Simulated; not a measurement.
# MnF6Rb2Na, r2SCAN: a self-consistent calculation at fixed positions

Program: an electronic-structure code (development build), plane waves with its own PAW datasets. The cell is a known structure type with other elements put in, at an estimated volume. It was generated, and needn't be a real material.

## Input

Lengths are in Å, energies in eV and positions fractional. Keys for the starting density, mixing and convergence are left out.

```yaml
crystal:
  lattice:
    - [0.0, 4.24733746, 4.24733746]
    - [4.24733746, 0.0, 4.24733746]
    - [4.24733746, 4.24733746, 0.0]
  atoms:
    - { symbol: Mn, position: [0.0, 0.0, 0.0] }
    - { symbol: F, position: [0.7716, 0.2284, 0.2284] }
    - { symbol: F, position: [0.2284, 0.7716, 0.2284] }
    - { symbol: F, position: [0.2284, 0.7716, 0.7716] }
    - { symbol: F, position: [0.7716, 0.2284, 0.7716] }
    - { symbol: F, position: [0.2284, 0.2284, 0.7716] }
    - { symbol: F, position: [0.7716, 0.7716, 0.2284] }
    - { symbol: Rb, position: [0.25, 0.25, 0.25] }
    - { symbol: Rb, position: [0.75, 0.75, 0.75] }
    - { symbol: Na, position: [0.5, 0.5, 0.5] }
kpoints:
  mp_grid: { grid: [4, 4, 4], shift: [0.0, 0.0, 0.0] }
magnetization:
  spin_polarized: false
scf:
  occupations: { method: fermi_dirac }
  lower_state_search: "off"
hamiltonian:
  pseudopotentials: { kind: paw }
  xc: r2scan
basis:
  ecutwfc: 500
```

## Result

- Free energy: -16817.6255 eV per cell, -1681.7626 eV per atom (its zero depends on the PAW datasets)
- Energy extrapolated to zero smearing: -16817.4367 eV per cell
- Valence electrons: 84
- k-points at the start of the run: 8
- Spin: not polarised

Electrons near each atom are the smooth valence density's integral over a sphere (radii in Å: Mn 1.40, F 0.96, Rb 1.40, Na 1.40). The spheres may overlap, only waves up to 11 Å⁻¹ are summed, and the values aren't ionic charges.

| Atom | Electrons |
|---|---|
| Mn 1 | 15.14 |
| F 2 | 6.73 |
| F 3 | 6.73 |
| F 4 | 6.73 |
| F 5 | 6.73 |
| F 6 | 6.73 |
| F 7 | 6.73 |
| Rb 8 | 7.46 |
| Rb 9 | 7.46 |
| Na 10 | 8.37 |

Long-wave Fourier components of the smooth valence density, as the integral over the cell of the density times exp(-iG·r), in electrons:

| h k l | d, Å | Re | Im |
|---|---|---|---|
| 0 0 1 | 4.904 | 10.1 | 0.00 |
| 0 1 0 | 4.904 | 10.1 | 0.00 |
| 1 0 0 | 4.904 | 10.1 | 0.00 |
| 1 1 1 | 4.904 | 10.1 | 0.00 |
| 0 1 1 | 4.247 | 20.8 | 0.00 |
| 1 0 1 | 4.247 | 20.8 | 0.00 |
| 1 1 0 | 4.247 | 20.8 | 0.00 |
| 0 1 -1 | 3.003 | 15.0 | 0.00 |
| 1 0 -1 | 3.003 | 15.0 | 0.00 |
| 1 1 2 | 3.003 | 15.0 | 0.00 |
| 1 2 1 | 3.003 | 15.0 | 0.00 |
| 1 -1 0 | 3.003 | 15.0 | 0.00 |
| 2 1 1 | 3.003 | 15.0 | 0.00 |
| 0 1 2 | 2.561 | 1.74 | 0.00 |

This state isn't known to be the ground state. Spin polarisation was switched off, and a magnetic state may lie much lower.
